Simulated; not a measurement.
# Sr2H2I2, r2SCAN: a self-consistent calculation at fixed positions

Program: an electronic-structure code (development build), plane waves with its own PAW datasets. The cell is disordered. It was generated, and needn't be a real material.

## Input

Lengths are in Å, energies in eV and positions fractional. Keys for the starting density, mixing and convergence are left out.

```yaml
crystal:
  lattice:
    - [5.476675, 0.37423, 0.858941]
    - [0.004494, 5.463366, 0.456154]
    - [0.650316, 0.380448, 6.252724]
  atoms:
    - { symbol: Sr, position: [0.871514, 0.132281, 0.985743] }
    - { symbol: Sr, position: [0.357372, 0.600207, 0.88662] }
    - { symbol: H, position: [0.252512, 0.015109, 0.609227] }
    - { symbol: H, position: [0.795244, 0.303173, 0.396192] }
    - { symbol: I, position: [0.483798, 0.727828, 0.342198] }
    - { symbol: I, position: [0.919757, 0.817129, 0.532875] }
kpoints:
  mp_grid: { grid: [4, 4, 3], shift: [0.5, 0.0, 0.5] }
magnetization:
  spin_polarized: false
scf:
  occupations: { method: fermi_dirac, width: 0.0205 }
  lower_state_search: "off"
hamiltonian:
  pseudopotentials: { kind: paw }
  xc: r2scan
basis:
  ecutwfc: 500
```

## Result

- Free energy: -22197.4404 eV per cell, -3699.5734 eV per atom (its zero depends on the PAW datasets)
- Energy extrapolated to zero smearing: -22197.4393 eV per cell
- Valence electrons: 56
- k-points at the start of the run: 24
- Spin: not polarised

Electrons near each atom are the smooth valence density's integral over a sphere (radii in Å: Sr 1.40, H 0.66, I 1.40). The spheres may overlap, only waves up to 11 Å⁻¹ are summed, and the values aren't ionic charges.

| Atom | Electrons |
|---|---|
| Sr 1 | 7.95 |
| Sr 2 | 7.97 |
| H 3 | 0.54 |
| H 4 | 0.55 |
| I 5 | 15.16 |
| I 6 | 15.11 |

Long-wave Fourier components of the smooth valence density, as its integral over the cell times exp(-iG·r), in electrons:

| h k l | d, Å | Re | Im |
|---|---|---|---|
| 0 0 1 | 6.034 | -10.7 | -3.58 |
| 0 1 0 | 5.420 | 3.59 | 24.9 |
| 1 0 0 | 5.361 | -0.98 | 4.98 |
| 1 0 1 | 4.625 | -1.24 | 6.30 |
| 0 1 1 | 4.313 | 1.54 | -18.9 |
| 1 1 0 | 3.902 | 13.9 | 0.18 |
| 0 1 -1 | 3.800 | -9.20 | -18.7 |
| 1 1 1 | 3.783 | -4.19 | -2.47 |
| 1 -1 0 | 3.727 | 8.99 | 15.3 |
| 1 0 -1 | 3.585 | -4.17 | -13.9 |
| 1 -1 1 | 3.303 | -0.94 | 12.3 |
| 1 -1 -1 | 3.054 | -14.7 | 7.16 |
| 0 0 2 | 3.017 | 10.3 | 10.5 |
| 1 0 2 | 2.967 | 19.2 | -6.95 |

This state isn't known to be the ground state.
